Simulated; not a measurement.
# Ru3Na3O6, PBEsol: a self-consistent calculation at fixed positions

Program: an electronic-structure code (development build), plane waves with its own PAW datasets. The cell is a slab in vacuum. It was generated, and needn't be a real material.

## Input

Lengths are in Å, energies in eV and positions fractional. Keys for the starting density, mixing and convergence are left out.

```yaml
crystal:
  lattice:
    - [5.787228, 0.0, 0.0]
    - [-0.77768, 2.917465, 0.0]
    - [0.0, 0.0, 24.20881875]
  atoms:
    - { symbol: Ru, position: [0.469659, 0.672239, 0.38191666] }
    - { symbol: Ru, position: [0.381518, 0.172224, 0.48684507] }
    - { symbol: Ru, position: [0.305284, 0.635933, 0.59473181] }
    - { symbol: Na, position: [0.928492, 0.424924, 0.43708002] }
    - { symbol: Na, position: [0.86193, 0.882882, 0.53981374] }
    - { symbol: Na, position: [0.765626, 0.355595, 0.64888828] }
    - { symbol: O, position: [0.696775, 0.262479, 0.35111172] }
    - { symbol: O, position: [0.621301, 0.764243, 0.46309512] }
    - { symbol: O, position: [0.523826, 0.235232, 0.56673206] }
    - { symbol: O, position: [0.24151, 0.069127, 0.40941703] }
    - { symbol: O, position: [0.1772, 0.581723, 0.51615255] }
    - { symbol: O, position: [0.094804, 0.997056, 0.62698745] }
kpoints:
  mp_grid: { grid: [3, 6, 1], shift: [0.0, 0.5, 0.0] }
magnetization:
  spin_polarized: false
scf:
  occupations: { method: fermi_dirac }
  lower_state_search: "off"
hamiltonian:
  pseudopotentials: { kind: paw }
  xc: pbesol
efield:
  axis: 3
  dipole_correction: true
  amplitude: -0.266
basis:
  ecutwfc: 420
```

## Result

- Free energy: -25235.9362 eV per cell, -2102.9947 eV per atom (its zero depends on the PAW datasets)
- Energy extrapolated to zero smearing: -25235.7204 eV per cell
- Valence electrons: 111
- k-points at the start of the run: 9
- Spin: not polarised

Electrons near each atom are the smooth valence density's integral over a sphere (radii in Å: Ru 1.40, Na 1.40, O 0.95). The spheres may overlap, only waves up to 11 Å⁻¹ are summed, and the values aren't ionic charges.

| Atom | Electrons |
|---|---|
| Ru 1 | 15.08 |
| Ru 2 | 15.60 |
| Ru 3 | 15.39 |
| Na 4 | 8.46 |
| Na 5 | 8.46 |
| Na 6 | 8.31 |
| O 7 | 5.45 |
| O 8 | 5.64 |
| O 9 | 5.68 |
| O 10 | 5.65 |
| O 11 | 5.71 |
| O 12 | 5.59 |

Long-wave Fourier components of the smooth valence density, as the integral over the cell of the density times exp(-iG·r), in electrons:

| h k l | d, Å | Re | Im |
|---|---|---|---|
| 0 0 1 | 24.209 | -92.8 | 0.75 |
| 0 0 2 | 12.104 | 49.0 | -0.68 |
| 0 0 3 | 8.070 | -4.73 | -0.23 |
| 0 0 4 | 6.052 | -19.0 | 1.27 |
| 1 0 0 | 5.592 | -18.6 | -10.7 |
| 1 0 1 | 5.449 | 18.1 | 21.5 |
| 1 0 -1 | 5.449 | 12.5 | 2.07 |
| 1 0 2 | 5.076 | -12.3 | -25.3 |
| 1 0 -2 | 5.076 | -2.47 | -0.28 |
| 0 0 5 | 4.842 | 17.5 | -1.69 |
| 1 0 3 | 4.596 | 4.67 | 15.8 |
| 1 0 -3 | 4.596 | -6.39 | 2.74 |
| 1 0 4 | 4.107 | 1.10 | 3.12 |
| 1 0 -4 | 4.107 | 9.54 | -3.91 |

This state isn't known to be the ground state.
